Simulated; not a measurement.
# HoS2RbSe, r2SCAN: a self-consistent calculation at fixed positions

Program: an electronic-structure code (development build), plane waves with its own PAW datasets. The cell is a crystal's, with a point defect. It was generated, and needn't be a real material.

## Input

Lengths are in Å, energies in eV and positions fractional. Keys for the starting density, mixing and convergence are left out.

```yaml
crystal:
  lattice:
    - [2.128775, 3.725262, -0.071874]
    - [-2.13742, 3.730254, -0.06013]
    - [-0.019271, -2.628926, 8.402768]
  atoms:
    - { symbol: Ho, position: [0.516991, 0.483168, 0.492174] }
    - { symbol: S, position: [0.179911, 0.260208, 0.677977] }
    - { symbol: S, position: [0.773731, 0.784038, 0.306244] }
    - { symbol: Rb, position: [0.996318, 0.027674, 0.007392] }
    - { symbol: Se, position: [0.932641, 0.770001, 0.632006] }
kpoints:
  mp_grid: { grid: [5, 5, 2], shift: [0.0, 0.0, 0.5] }
magnetization:
  spin_polarized: false
scf:
  occupations: { method: fermi_dirac, width: 0.0598 }
  lower_state_search: standard
hamiltonian:
  pseudopotentials: { kind: paw }
  xc: r2scan
basis:
  ecutwfc: 500
```

## Result

- Free energy: -21899.8416 eV per cell, -4379.9683 eV per atom (its zero depends on the PAW datasets)
- Energy extrapolated to zero smearing: -21899.7573 eV per cell
- Valence electrons: 58
- k-points at the start of the run: 25
- Spin: not polarised

Electrons near each atom are the smooth valence density's integral over a sphere (radii in Å: Ho 1.40, S 1.32, Rb 1.40, Se 1.40). The spheres may overlap, only waves up to 11 Å⁻¹ are summed, and the values aren't ionic charges.

| Atom | Electrons |
|---|---|
| Ho 1 | 19.08 |
| S 2 | 5.73 |
| S 3 | 5.31 |
| Rb 4 | 7.47 |
| Se 5 | 15.74 |

Long-wave Fourier components of the smooth valence density, as its integral over the cell times exp(-iG·r), in electrons:

| h k l | d, Å | Re | Im |
|---|---|---|---|
| 0 0 1 | 8.355 | -26.1 | 9.46 |
| 0 0 2 | 4.177 | 15.0 | -12.3 |
| 1 1 -1 | 3.704 | 1.22 | -5.13 |
| 0 1 0 | 3.660 | -7.92 | 9.67 |
| 1 0 0 | 3.647 | 3.23 | 7.15 |
| 1 0 -1 | 3.569 | 9.36 | -14.1 |
| 0 1 -1 | 3.566 | 21.4 | -7.84 |
| 1 1 0 | 3.538 | 10.1 | 10.6 |
| 1 1 -2 | 3.253 | 13.8 | -6.54 |
| 0 1 1 | 3.173 | 14.3 | -5.89 |
| 1 0 1 | 3.155 | 12.5 | 4.42 |
| 1 0 -2 | 3.008 | -12.0 | 12.8 |
| 0 1 -2 | 2.998 | -17.0 | -0.91 |
| 1 1 1 | 2.942 | -11.4 | -10.4 |

This state isn't known to be the ground state.
